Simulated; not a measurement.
# K3Br6Sc, a composed functional: a self-consistent calculation at fixed positions

Program: an electronic-structure code (development build), plane waves with its own PAW datasets. The cell is a known structure type with other elements put in, then strained and with its atoms displaced. It was generated, and needn't be a real material.

## Input

Lengths are in Å, energies in eV and positions fractional. Keys for the starting density, mixing and convergence are left out.

```yaml
crystal:
  lattice:
    - [0.004738, 5.675309, 5.672881]
    - [5.67878, -0.005339, 5.682957]
    - [5.674924, 5.681529, -0.001483]
  atoms:
    - { symbol: K, position: [0.241186, 0.245982, 0.242979] }
    - { symbol: K, position: [0.747232, 0.746758, 0.747512] }
    - { symbol: K, position: [0.510839, 0.499625, 0.514438] }
    - { symbol: Br, position: [0.264251, 0.757895, 0.750986] }
    - { symbol: Br, position: [0.781419, 0.230354, 0.772623] }
    - { symbol: Br, position: [0.772414, 0.244378, 0.237933] }
    - { symbol: Br, position: [0.228136, 0.760533, 0.242093] }
    - { symbol: Br, position: [0.746124, 0.784045, 0.221834] }
    - { symbol: Br, position: [0.229285, 0.267845, 0.744294] }
    - { symbol: Sc, position: [0.992786, 0.004307, 0.009538] }
kpoints:
  mp_grid: { grid: [3, 3, 3], shift: [0.5, 0.0, 0.0] }
magnetization:
  spin_polarized: false
scf:
  occupations: { method: fermi_dirac }
  lower_state_search: "off"
hamiltonian:
  pseudopotentials: { kind: paw }
  xc: { exchange: { rpw86: 0.42, pbe: 0.58 }, correlation: lyp }
basis:
  ecutwfc: 420
```

## Result

- Free energy: -23587.7532 eV per cell, -2358.7753 eV per atom (its zero depends on the PAW datasets)
- Energy extrapolated to zero smearing: -23587.7532 eV per cell
- Valence electrons: 80
- k-points at the start of the run: 14
- Spin: not polarised

Electrons near each atom are the smooth valence density's integral over a sphere (radii in Å: K 1.40, Br 1.40, Sc 1.40). The spheres may overlap, only waves up to 11 Å⁻¹ are summed, and the values aren't ionic charges.

| Atom | Electrons |
|---|---|
| K 1 | 7.74 |
| K 2 | 7.74 |
| K 3 | 7.94 |
| Br 4 | 6.09 |
| Br 5 | 6.12 |
| Br 6 | 6.09 |
| Br 7 | 6.09 |
| Br 8 | 6.10 |
| Br 9 | 6.08 |
| Sc 10 | 9.41 |

Long-wave Fourier components of the smooth valence density, as its integral over the cell times exp(-iG·r), in electrons:

| h k l | d, Å | Re | Im |
|---|---|---|---|
| 0 1 0 | 6.564 | 3.91 | -0.33 |
| 0 0 1 | 6.558 | 4.34 | 0.25 |
| 1 1 1 | 6.556 | 4.27 | 0.58 |
| 1 0 0 | 6.548 | 4.85 | 0.82 |
| 1 0 1 | 5.681 | 13.1 | -0.28 |
| 1 1 0 | 5.679 | 12.9 | -1.59 |
| 0 1 1 | 5.675 | 12.9 | -3.33 |
| 0 1 -1 | 4.020 | 17.9 | 2.07 |
| 1 2 1 | 4.017 | 17.4 | 1.80 |
| 1 1 2 | 4.015 | 17.4 | 1.50 |
| 1 -1 0 | 4.014 | 17.5 | 3.78 |
| 2 1 1 | 4.012 | 17.5 | -1.77 |
| 1 0 -1 | 4.011 | 17.5 | 2.74 |
| 1 -1 1 | 3.428 | -0.24 | 1.45 |

This state isn't known to be the ground state.
